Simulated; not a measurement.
# Sn2Li2Mg2Pd2, r2SCAN: a self-consistent calculation at fixed positions

Program: an electronic-structure code (development build), plane waves with its own PAW datasets. The cell is strained, with displaced atoms. It was generated, and needn't be a real material.

## Input

Lengths are in Å, energies in eV and positions fractional. Keys for the starting density, mixing and convergence are left out.

```yaml
crystal:
  lattice:
    - [-3.149851, 6.35326, 3.108482]
    - [3.193755, -0.001809, 3.156003]
    - [3.218802, 3.224534, -0.026857]
  atoms:
    - { symbol: Sn, position: [0.003932, 0.030753, 0.881175] }
    - { symbol: Sn, position: [0.496516, 0.466444, 0.019725] }
    - { symbol: Li, position: [0.412323, 0.147111, 0.629849] }
    - { symbol: Li, position: [0.869069, 0.641296, 0.76992] }
    - { symbol: Mg, position: [0.252185, 0.706219, 0.518239] }
    - { symbol: Mg, position: [0.764423, 0.164114, 0.568261] }
    - { symbol: Pd, position: [0.11669, 0.404862, 0.270718] }
    - { symbol: Pd, position: [0.622005, 0.843889, 0.22826] }
kpoints:
  mp_grid: { grid: [3, 5, 5], shift: [0.0, 0.5, 0.0] }
magnetization:
  spin_polarized: false
scf:
  occupations: { method: fermi_dirac }
  lower_state_search: "off"
hamiltonian:
  pseudopotentials: { kind: paw }
  xc: r2scan
basis:
  ecutwfc: 500
```

## Result

- Free energy: -30313.7532 eV per cell, -3789.2192 eV per atom (its zero depends on the PAW datasets)
- Energy extrapolated to zero smearing: -30313.7217 eV per cell
- Valence electrons: 90
- k-points at the start of the run: 38
- Spin: not polarised

Electrons near each atom are the smooth valence density's integral over a sphere (radii in Å: Sn 1.40, Li 1.40, Mg 1.40, Pd 1.40). The spheres may overlap, only waves up to 11 Å⁻¹ are summed, and the values aren't ionic charges.

| Atom | Electrons |
|---|---|
| Sn 1 | 12.67 |
| Sn 2 | 12.47 |
| Li 3 | 3.12 |
| Li 4 | 3.08 |
| Mg 5 | 9.10 |
| Mg 6 | 9.26 |
| Pd 7 | 17.66 |
| Pd 8 | 17.49 |

Long-wave Fourier components of the smooth valence density, as the integral over the cell of the density times exp(-iG·r), in electrons:

| h k l | d, Å | Re | Im |
|---|---|---|---|
| 1 0 0 | 7.282 | 0.63 | 0.36 |
| 1 0 1 | 3.888 | -7.03 | 11.9 |
| 0 1 1 | 3.859 | 3.70 | 11.7 |
| 0 1 0 | 3.827 | -1.84 | 0.53 |
| 0 0 1 | 3.716 | 0.76 | -13.7 |
| 1 -1 0 | 3.677 | 4.45 | 28.7 |
| 1 1 1 | 3.674 | 1.68 | 26.2 |
| 2 0 0 | 3.641 | 6.45 | -21.2 |
| 2 0 1 | 3.200 | 0.22 | -2.66 |
| 1 -1 -1 | 3.195 | 3.94 | -7.73 |
| 1 1 0 | 3.157 | 2.53 | 5.08 |
| 1 0 -1 | 2.931 | -1.18 | -3.24 |
| 2 -1 0 | 2.919 | -5.67 | 7.89 |
| 2 1 1 | 2.902 | 2.21 | -1.93 |

This state isn't known to be the ground state.
